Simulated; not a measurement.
# Ag4Hg2S4, r2SCAN with spin-orbit coupling: a self-consistent calculation at fixed positions

Program: an electronic-structure code (development build), plane waves with its own PAW datasets. The cell is strained, with displaced atoms. It was generated, and needn't be a real material.

## Input

Lengths are in Å, energies in eV and positions fractional. Keys for the starting density, mixing and convergence are left out.

```yaml
crystal:
  lattice:
    - [3.978201, -0.006485, -0.085726]
    - [-0.012852, 7.97781, -0.114348]
    - [-2.041459, -0.086734, 6.447598]
  atoms:
    - { symbol: Ag, position: [0.626791, 0.144019, 0.405408] }
    - { symbol: Ag, position: [0.378937, 0.652277, 0.088938] }
    - { symbol: Ag, position: [0.382932, 0.851742, 0.597505] }
    - { symbol: Ag, position: [0.64482, 0.342813, 0.910264] }
    - { symbol: Hg, position: [0.995448, 0.005173, 0.000921] }
    - { symbol: Hg, position: [0.008142, 0.49228, 0.499841] }
    - { symbol: S, position: [0.192421, 0.378042, 0.231089] }
    - { symbol: S, position: [0.779512, 0.872115, 0.270008] }
    - { symbol: S, position: [0.795422, 0.636876, 0.770319] }
    - { symbol: S, position: [0.194847, 0.122591, 0.739336] }
kpoints:
  mp_grid: { grid: [5, 3, 3], shift: [0.0, 0.5, 0.5] }
magnetization:
  noncollinear: true
  spin_orbit: true
scf:
  occupations: { method: fermi_dirac, width: 0.0435 }
hamiltonian:
  pseudopotentials: { kind: paw_fr }
  xc: r2scan
basis:
  ecutwfc: 500
```

## Result

- Free energy: -61614.3542 eV per cell, -6161.4354 eV per atom (its zero depends on the PAW datasets)
- Energy extrapolated to zero smearing: -61614.3542 eV per cell
- Valence electrons: 140
- k-points at the start of the run: 23
- Spin: spinor wavefunctions, with every site's spin moment under 0.01 μB

Electrons near each atom are the smooth valence density's integral over a sphere (radii in Å: Ag 1.40, Hg 1.40, S 1.32). The spheres may overlap, only waves up to 11 Å⁻¹ are summed, and the values aren't ionic charges.

| Atom | Electrons |
|---|---|
| Ag 1 | 18.02 |
| Ag 2 | 18.05 |
| Ag 3 | 18.04 |
| Ag 4 | 18.02 |
| Hg 5 | 18.61 |
| Hg 6 | 18.62 |
| S 7 | 5.39 |
| S 8 | 5.37 |
| S 9 | 5.33 |
| S 10 | 5.39 |

Long-wave Fourier components of the smooth valence density, as its integral over the cell times exp(-iG·r), in electrons:

| h k l | d, Å | Re | Im |
|---|---|---|---|
| 0 1 0 | 7.975 | 1.78 | -1.03 |
| 0 0 1 | 6.400 | 1.07 | 0.23 |
| 0 1 -1 | 5.062 | 0.67 | -0.64 |
| 0 1 1 | 4.924 | -0.38 | 0.32 |
| 0 2 0 | 3.988 | 10.9 | -0.04 |
| 1 0 -1 | 3.831 | 0.79 | 1.05 |
| 1 0 0 | 3.767 | -6.99 | 2.01 |
| 1 1 -1 | 3.460 | 26.0 | -2.10 |
| 1 -1 -1 | 3.446 | 23.7 | -0.34 |
| 0 2 -1 | 3.429 | 13.5 | -1.08 |
| 1 -1 0 | 3.422 | -25.1 | 4.59 |
| 1 1 0 | 3.390 | 21.4 | -1.94 |
| 0 2 1 | 3.342 | -18.6 | -3.75 |
| 0 0 2 | 3.200 | 35.7 | 0.15 |

This state isn't known to be the ground state.
